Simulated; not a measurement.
# Sc8Pt4, a composed functional: a self-consistent calculation at fixed positions

Program: an electronic-structure code (development build), plane waves with its own PAW datasets. The cell matches entry 2106085 of the Crystallography Open Database, at 1.045 times its volume per atom.

## Input

Lengths are in Å, energies in eV and positions fractional. Keys for the starting density, mixing and convergence are left out.

```yaml
crystal:
  lattice:
    - [6.68903795, 0.0, 0.0]
    - [0.0, 4.55711004, 0.0]
    - [0.0, 0.0, 8.32679693]
  atoms:
    - { symbol: Sc, position: [0.983, 0.25, 0.675] }
    - { symbol: Sc, position: [0.517, 0.75, 0.175] }
    - { symbol: Sc, position: [0.483, 0.25, 0.825] }
    - { symbol: Sc, position: [0.017, 0.75, 0.325] }
    - { symbol: Sc, position: [0.852, 0.25, 0.074] }
    - { symbol: Sc, position: [0.648, 0.75, 0.574] }
    - { symbol: Sc, position: [0.352, 0.25, 0.426] }
    - { symbol: Sc, position: [0.148, 0.75, 0.926] }
    - { symbol: Pt, position: [0.257, 0.25, 0.103] }
    - { symbol: Pt, position: [0.243, 0.75, 0.603] }
    - { symbol: Pt, position: [0.757, 0.25, 0.397] }
    - { symbol: Pt, position: [0.743, 0.75, 0.897] }
kpoints:
  mp_grid: { grid: [3, 4, 2], shift: [0.5, 0.0, 0.0] }
magnetization:
  spin_polarized: false
scf:
  occupations: { method: fermi_dirac, width: 0.0591 }
  lower_state_search: "off"
hamiltonian:
  pseudopotentials: { kind: paw }
  xc:
    exchange: { pbe: { weight: 1.0, kappa: 0.865, mu: 0.2274 } }
    correlation: pbe
basis:
  ecutwfc: 420
```

## Result

- Free energy: -67269.8562 eV per cell, -5605.8214 eV per atom (its zero depends on the PAW datasets)
- Energy extrapolated to zero smearing: -67269.7772 eV per cell
- Valence electrons: 160
- k-points at the start of the run: 12
- Spin: not polarised

Electrons near each atom are the smooth valence density's integral over a sphere (radii in Å: Sc 1.40, Pt 1.40). The spheres may overlap, only waves up to 11 Å⁻¹ are summed, and the values aren't ionic charges.

| Atom | Electrons |
|---|---|
| Sc 1 | 9.44 |
| Sc 2 | 9.44 |
| Sc 3 | 9.44 |
| Sc 4 | 9.44 |
| Sc 5 | 9.62 |
| Sc 6 | 9.62 |
| Sc 7 | 9.62 |
| Sc 8 | 9.62 |
| Pt 9 | 17.03 |
| Pt 10 | 17.03 |
| Pt 11 | 17.03 |
| Pt 12 | 17.03 |

Long-wave Fourier components of the smooth valence density, as its integral over the cell times exp(-iG·r), in electrons:

| h k l | d, Å | Re | Im |
|---|---|---|---|
| 1 0 1 | 5.215 | 0.86 | 0.00 |
| 1 0 -1 | 5.215 | 0.86 | 0.00 |
| 0 0 2 | 4.163 | 15.5 | 0.00 |
| 0 1 1 | 3.998 | -18.8 | 0.00 |
| 0 1 -1 | 3.998 | 18.8 | 0.00 |
| 1 0 2 | 3.535 | -27.0 | 0.00 |
| 1 0 -2 | 3.535 | 27.0 | 0.00 |
| 1 1 1 | 3.432 | -20.1 | 0.00 |
| 1 1 -1 | 3.432 | -20.1 | 0.00 |
| 1 -1 1 | 3.432 | 20.1 | 0.00 |
| 1 -1 -1 | 3.432 | 20.1 | 0.00 |
| 2 0 0 | 3.345 | -28.7 | 0.00 |
| 2 0 1 | 3.103 | 8.67 | 0.00 |
| 2 0 -1 | 3.103 | -8.67 | 0.00 |

This state isn't known to be the ground state.
